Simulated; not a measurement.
# H5Ba2LaS6, PBE: a self-consistent calculation at fixed positions

Program: an electronic-structure code (development build), plane waves with its own PAW datasets. The cell is a known structure type with other elements put in, then strained and with its atoms displaced. It was generated, and needn't be a real material.

## Input

Lengths are in Å, energies in eV and positions fractional. Keys for the starting density, mixing and convergence are left out.

```yaml
crystal:
  lattice:
    - [-0.017011, 3.700193, 0.001565]
    - [6.298455, -1.878071, 0.082287]
    - [0.71692, -0.007917, -10.069502]
  atoms:
    - { symbol: H, position: [0.031197, 0.034337, 0.741481] }
    - { symbol: H, position: [0.986494, 0.967779, 0.262165] }
    - { symbol: H, position: [0.995553, 0.00812, 0.003657] }
    - { symbol: Ba, position: [0.253452, 0.507598, 0.292505] }
    - { symbol: Ba, position: [0.759486, 0.497453, 0.701332] }
    - { symbol: La, position: [0.499166, 0.989467, 0.505651] }
    - { symbol: S, position: [0.148134, 0.308719, 0.89845] }
    - { symbol: S, position: [0.829557, 0.67755, 0.10008] }
    - { symbol: S, position: [0.130096, 0.272419, 0.550964] }
    - { symbol: S, position: [0.869204, 0.738192, 0.45271] }
    - { symbol: H, position: [0.349132, 0.701509, 0.968244] }
    - { symbol: H, position: [0.635023, 0.290939, 0.03433] }
    - { symbol: S, position: [0.421867, 0.832636, 0.740767] }
    - { symbol: S, position: [0.581058, 0.175453, 0.2555] }
kpoints:
  mp_grid: { grid: [5, 3, 2], shift: [0.5, 0.0, 0.0] }
magnetization:
  spin_polarized: false
scf:
  occupations: { method: fermi_dirac }
  lower_state_search: "off"
hamiltonian:
  pseudopotentials: { kind: paw }
  xc: pbe
basis:
  ecutwfc: 420
```

## Result

- Free energy: -23641.4090 eV per cell, -1688.6721 eV per atom (its zero depends on the PAW datasets)
- Energy extrapolated to zero smearing: -23641.4077 eV per cell
- Valence electrons: 72
- k-points at the start of the run: 16
- Spin: not polarised

Electrons near each atom are the smooth valence density's integral over a sphere (radii in Å: H 0.66, Ba 1.40, La 1.40, S 1.32). The spheres may overlap, only waves up to 11 Å⁻¹ are summed, and the values aren't ionic charges.

| Atom | Electrons |
|---|---|
| H 1 | 0.40 |
| H 2 | 0.40 |
| H 3 | 0.41 |
| Ba 4 | 7.58 |
| Ba 5 | 7.59 |
| La 6 | 8.68 |
| S 7 | 5.11 |
| S 8 | 5.13 |
| S 9 | 5.61 |
| S 10 | 5.68 |
| H 11 | 0.39 |
| H 12 | 0.39 |
| S 13 | 5.37 |
| S 14 | 5.29 |

Long-wave Fourier components of the smooth valence density, as its integral over the cell times exp(-iG·r), in electrons:

| h k l | d, Å | Re | Im |
|---|---|---|---|
| 0 0 1 | 10.078 | -14.4 | 0.38 |
| 0 1 0 | 6.280 | -4.87 | 0.46 |
| 0 1 1 | 5.474 | -5.78 | -0.24 |
| 0 1 -1 | 5.197 | -5.76 | -1.46 |
| 0 0 2 | 5.039 | -1.71 | -1.37 |
| 0 1 2 | 4.046 | 11.0 | 0.75 |
| 0 1 -2 | 3.824 | 6.10 | 0.23 |
| 1 -1 0 | 3.558 | -1.99 | 0.47 |
| 1 0 0 | 3.541 | -1.59 | 0.20 |
| 1 -1 -1 | 3.373 | 4.15 | 0.29 |
| 0 0 3 | 3.359 | -1.68 | 0.96 |
| 1 0 1 | 3.357 | 3.27 | 0.47 |
| 1 -1 1 | 3.337 | 3.50 | -0.76 |
| 1 0 -1 | 3.325 | 3.37 | -0.30 |

This state isn't known to be the ground state.
